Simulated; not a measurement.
# BiKO6Li6, r2SCAN: a self-consistent calculation at fixed positions

Program: an electronic-structure code (development build), plane waves with its own PAW datasets. The cell is strained, with displaced atoms. It was generated, and needn't be a real material.

## Input

Lengths are in Å, energies in eV and positions fractional. Keys for the starting density, mixing and convergence are left out.

```yaml
crystal:
  lattice:
    - [4.320465, 2.506935, 2.518574]
    - [-4.352724, 2.555338, 2.52604]
    - [0.025789, -5.011071, 2.471143]
  atoms:
    - { symbol: Bi, position: [0.994262, 0.011376, 0.006085] }
    - { symbol: K, position: [0.501119, 0.474195, 0.486628] }
    - { symbol: O, position: [0.26245, 0.89198, 0.244449] }
    - { symbol: O, position: [0.266797, 0.283888, 0.914073] }
    - { symbol: O, position: [0.909415, 0.251387, 0.266771] }
    - { symbol: O, position: [0.755456, 0.125435, 0.720682] }
    - { symbol: O, position: [0.090487, 0.712939, 0.727578] }
    - { symbol: O, position: [0.708487, 0.738187, 0.078195] }
    - { symbol: Li, position: [0.653105, 0.321169, 0.972124] }
    - { symbol: Li, position: [0.002352, 0.659623, 0.344719] }
    - { symbol: Li, position: [0.348186, 0.010816, 0.660752] }
    - { symbol: Li, position: [0.361536, 0.658362, 0.97152] }
    - { symbol: Li, position: [0.012927, 0.367984, 0.658478] }
    - { symbol: Li, position: [0.68549, 0.011582, 0.380238] }
kpoints:
  mp_grid: { grid: [4, 4, 4], shift: [0.0, 0.5, 0.0] }
magnetization:
  spin_polarized: false
scf:
  occupations: { method: fermi_dirac }
  lower_state_search: "off"
hamiltonian:
  pseudopotentials: { kind: paw }
  xc: r2scan
basis:
  ecutwfc: 500
```

## Result

- Free energy: -18604.5739 eV per cell, -1328.8981 eV per atom (its zero depends on the PAW datasets)
- Energy extrapolated to zero smearing: -18604.5739 eV per cell
- Valence electrons: 78
- k-points at the start of the run: 32
- Spin: not polarised

Electrons near each atom are the smooth valence density's integral over a sphere (radii in Å: Bi 1.40, K 1.40, O 0.95, Li 1.40). The spheres may overlap, only waves up to 11 Å⁻¹ are summed, and the values aren't ionic charges.

| Atom | Electrons |
|---|---|
| Bi 1 | 13.08 |
| K 2 | 7.83 |
| O 3 | 5.67 |
| O 4 | 5.68 |
| O 5 | 5.76 |
| O 6 | 5.73 |
| O 7 | 5.67 |
| O 8 | 5.67 |
| Li 9 | 3.45 |
| Li 10 | 3.17 |
| Li 11 | 3.06 |
| Li 12 | 3.82 |
| Li 13 | 3.85 |
| Li 14 | 3.70 |

Long-wave Fourier components of the smooth valence density, as the integral over the cell of the density times exp(-iG·r), in electrons:

| h k l | d, Å | Re | Im |
|---|---|---|---|
| 0 1 0 | 5.350 | 9.55 | -2.67 |
| 1 0 0 | 5.317 | 11.3 | 0.44 |
| 0 0 1 | 5.287 | 11.3 | 0.38 |
| 0 1 -1 | 4.371 | 6.85 | 3.36 |
| 1 -1 0 | 4.336 | 6.57 | 2.55 |
| 1 0 -1 | 4.329 | 6.73 | -1.30 |
| 1 1 -1 | 3.389 | 12.9 | -1.44 |
| 1 1 0 | 3.382 | 14.9 | 1.04 |
| 1 -1 1 | 3.364 | 14.3 | 0.28 |
| 1 0 1 | 3.353 | 11.0 | -0.77 |
| 0 1 1 | 3.351 | 13.5 | -1.01 |
| 1 -1 -1 | 3.342 | 13.4 | 4.21 |
| 0 2 -1 | 2.684 | -13.4 | 0.39 |
| 0 2 0 | 2.675 | -3.29 | -0.98 |

This state isn't known to be the ground state.
